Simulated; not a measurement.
# Ge2Lu2Cu2, r2SCAN +U: a self-consistent calculation at fixed positions

Program: an electronic-structure code (development build), plane waves with its own PAW datasets. The cell is a known structure type with other elements put in, then strained and with its atoms displaced. It was generated, and needn't be a real material.

## Input

Lengths are in Å, energies in eV and positions fractional. Keys for the starting density, mixing and convergence are left out.

```yaml
crystal:
  lattice:
    - [4.219858, -0.005301, 0.024664]
    - [-2.11452, 3.64313, -0.032842]
    - [0.040081, -0.038486, 6.881688]
  atoms:
    - { symbol: Ge, position: [0.339352, 0.668599, 0.289062] }
    - { symbol: Ge, position: [0.659755, 0.325375, 0.781814] }
    - { symbol: Lu, position: [0.00386, 0.007796, 0.994788] }
    - { symbol: Lu, position: [0.003923, 0.002863, 0.50069] }
    - { symbol: Cu, position: [0.336191, 0.669207, 0.698443] }
    - { symbol: Cu, position: [0.668141, 0.33552, 0.207672] }
kpoints:
  mp_grid: { grid: [5, 5, 3], shift: [0.0, 0.0, 0.0] }
magnetization:
  spin_polarized: false
scf:
  occupations: { method: tetrahedron }
  lower_state_search: "off"
hamiltonian:
  pseudopotentials: { kind: paw }
  xc: r2scan
  hubbard: { projectors: atomic, sites: [{ species: Cu, l: d, u_eff: 1.89 }] }
basis:
  ecutwfc: 500
```

## Result

- Free energy: -51359.6504 eV per cell, -8559.9417 eV per atom (its zero depends on the PAW datasets)
- Valence electrons: 116
- k-points at the start of the run: 38
- Spin: not polarised

Electrons near each atom are the smooth valence density's integral over a sphere (radii in Å: Ge 1.40, Lu 1.40, Cu 1.40). The spheres may overlap, only waves up to 11 Å⁻¹ are summed, and the values aren't ionic charges.

| Atom | Electrons |
|---|---|
| Ge 1 | 13.28 |
| Ge 2 | 13.28 |
| Lu 3 | 22.91 |
| Lu 4 | 22.95 |
| Cu 5 | 18.86 |
| Cu 6 | 18.81 |

Eigenvalues of the Hubbard occupation matrices (for one spin):

- Cu 5 3d: 0.98 0.98 0.99 0.99 0.99
- Cu 6 3d: 0.98 0.98 0.99 0.99 0.99

Long-wave Fourier components of the smooth valence density, as the integral over the cell of the density times exp(-iG·r), in electrons:

| h k l | d, Å | Re | Im |
|---|---|---|---|
| 0 0 1 | 6.881 | -1.59 | 0.67 |
| 1 -1 0 | 3.655 | 11.7 | 0.49 |
| 1 0 0 | 3.647 | 10.6 | -0.74 |
| 0 1 0 | 3.640 | 12.0 | -1.24 |
| 0 0 2 | 3.441 | -7.63 | -7.09 |
| 1 -1 1 | 3.249 | -7.28 | -10.6 |
| 0 1 -1 | 3.233 | 8.11 | -13.6 |
| 1 0 1 | 3.228 | 8.97 | 11.8 |
| 1 0 -1 | 3.216 | -7.50 | 11.1 |
| 1 -1 -1 | 3.207 | 8.39 | -11.4 |
| 0 1 1 | 3.203 | -6.99 | -10.7 |
| 1 -1 2 | 2.525 | 49.8 | 5.76 |
| 0 1 -2 | 2.515 | 48.2 | -4.67 |
| 1 0 2 | 2.508 | 49.6 | 2.41 |

This state isn't known to be the ground state.
